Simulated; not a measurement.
# Bi4Th2, a composed functional: a self-consistent calculation at fixed positions

Program: an electronic-structure code (development build), plane waves with its own PAW datasets. The cell is strained, with displaced atoms. It was generated, and needn't be a real material.

## Input

Lengths are in Å, energies in eV and positions fractional. Keys for the starting density, mixing and convergence are left out.

```yaml
crystal:
  lattice:
    - [4.551548, -0.027747, 0.003978]
    - [-0.027747, 4.563315, -0.079018]
    - [0.008233, -0.163559, 9.436892]
  atoms:
    - { symbol: Bi, position: [0.028201, 0.950089, 0.982057] }
    - { symbol: Bi, position: [0.52441, 0.53152, 0.993033] }
    - { symbol: Bi, position: [0.543061, 0.025877, 0.64743] }
    - { symbol: Bi, position: [0.986428, 0.473067, 0.389372] }
    - { symbol: Th, position: [0.541529, 0.960363, 0.26585] }
    - { symbol: Th, position: [0.017839, 0.469283, 0.71163] }
kpoints:
  mp_grid: { grid: [4, 4, 2], shift: [0.5, 0.0, 0.0] }
magnetization:
  spin_polarized: false
scf:
  occupations: { method: fermi_dirac, width: 0.0364 }
  lower_state_search: "off"
hamiltonian:
  pseudopotentials: { kind: paw }
  xc: { exchange: r2scan, correlation: pbesol }
basis:
  ecutwfc: 500
```

## Result

- Free energy: -76227.0730 eV per cell, -12704.5122 eV per atom (its zero depends on the PAW datasets)
- Energy extrapolated to zero smearing: -76227.0682 eV per cell
- Valence electrons: 84
- k-points at the start of the run: 16
- Spin: not polarised

Electrons near each atom are the smooth valence density's integral over a sphere (radii in Å: Bi 1.40, Th 1.40). The spheres may overlap, only waves up to 11 Å⁻¹ are summed, and the values aren't ionic charges.

| Atom | Electrons |
|---|---|
| Bi 1 | 12.97 |
| Bi 2 | 12.98 |
| Bi 3 | 13.07 |
| Bi 4 | 13.05 |
| Th 5 | 8.41 |
| Th 6 | 8.52 |

Long-wave Fourier components of the smooth valence density, as the integral over the cell of the density times exp(-iG·r), in electrons:

| h k l | d, Å | Re | Im |
|---|---|---|---|
| 0 0 1 | 9.433 | 5.03 | 4.15 |
| 0 0 2 | 4.716 | 7.68 | 1.81 |
| 0 1 0 | 4.561 | -0.47 | 2.27 |
| 1 0 0 | 4.551 | 0.59 | 4.71 |
| 0 1 -1 | 4.163 | -0.25 | 4.11 |
| 1 0 1 | 4.101 | -2.21 | -4.82 |
| 1 0 -1 | 4.097 | -3.65 | -0.37 |
| 0 1 1 | 4.052 | 4.61 | 11.5 |
| 0 1 -2 | 3.337 | -3.45 | 17.2 |
| 1 0 2 | 3.277 | 5.20 | 13.5 |
| 1 0 -2 | 3.273 | 2.63 | -16.3 |
| 1 -1 0 | 3.241 | -8.85 | 1.42 |
| 0 1 2 | 3.223 | -5.83 | -8.55 |
| 1 1 0 | 3.202 | -7.93 | -0.68 |

This state isn't known to be the ground state.
